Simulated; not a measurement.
# PtSe4, a composed functional: a self-consistent calculation at fixed positions

Program: an electronic-structure code (development build), plane waves with its own PAW datasets. The cell is a crystal's, with a point defect. It was generated, and needn't be a real material.

## Input

Lengths are in Å, energies in eV and positions fractional. Keys for the starting density, mixing and convergence are left out.

```yaml
crystal:
  lattice:
    - [3.901457, -0.021038, -5.243094]
    - [-1.93097, 3.236359, 0.02794]
    - [3.835764, 0.028741, 5.194765]
  atoms:
    - { symbol: Pt, position: [0.001732, 0.025232, 0.01088] }
    - { symbol: Se, position: [0.051924, 0.669299, 0.314767] }
    - { symbol: Se, position: [0.524581, 0.644494, 0.77632] }
    - { symbol: Se, position: [0.454679, 0.326236, 0.198534] }
    - { symbol: Se, position: [0.95299, 0.345295, 0.712168] }
kpoints:
  mp_grid: { grid: [3, 6, 3], shift: [0.5, 0.0, 0.0] }
magnetization:
  spin_polarized: false
scf:
  occupations: { method: fermi_dirac }
  lower_state_search: "off"
hamiltonian:
  pseudopotentials: { kind: paw }
  xc: { exchange: { slater: 0.13, rpw86: 0.87 }, correlation: pbe }
basis:
  ecutwfc: 420
```

## Result

- Free energy: -34470.6445 eV per cell, -6894.1289 eV per atom (its zero depends on the PAW datasets)
- Energy extrapolated to zero smearing: -34470.5640 eV per cell
- Valence electrons: 82
- k-points at the start of the run: 28
- Spin: not polarised

Electrons near each atom are the smooth valence density's integral over a sphere (radii in Å: Pt 1.40, Se 1.40). The spheres may overlap, only waves up to 11 Å⁻¹ are summed, and the values aren't ionic charges.

| Atom | Electrons |
|---|---|
| Pt 1 | 16.94 |
| Se 2 | 14.80 |
| Se 3 | 14.54 |
| Se 4 | 14.60 |
| Se 5 | 14.79 |

Long-wave Fourier components of the smooth valence density, as its integral over the cell times exp(-iG·r), in electrons:

| h k l | d, Å | Re | Im |
|---|---|---|---|
| 1 0 0 | 5.622 | 14.7 | -2.36 |
| 0 0 1 | 5.593 | 13.2 | 0.23 |
| 1 0 -1 | 5.218 | 13.9 | 0.85 |
| 1 -1 0 | 3.560 | 10.9 | 0.82 |
| 0 1 -1 | 3.527 | 13.2 | -1.50 |
| 1 0 1 | 3.324 | -11.9 | -1.06 |
| 1 -1 1 | 3.318 | -8.53 | 0.79 |
| 0 1 0 | 3.238 | -12.6 | -2.39 |
| 2 0 -1 | 3.090 | 13.2 | 0.63 |
| 1 0 -2 | 3.075 | 11.4 | -3.76 |
| 2 -1 0 | 2.820 | -26.6 | 0.42 |
| 2 0 0 | 2.811 | 45.4 | 1.69 |
| 0 0 2 | 2.796 | -24.2 | -1.44 |
| 0 1 -2 | 2.780 | 46.8 | 0.95 |

This state isn't known to be the ground state.
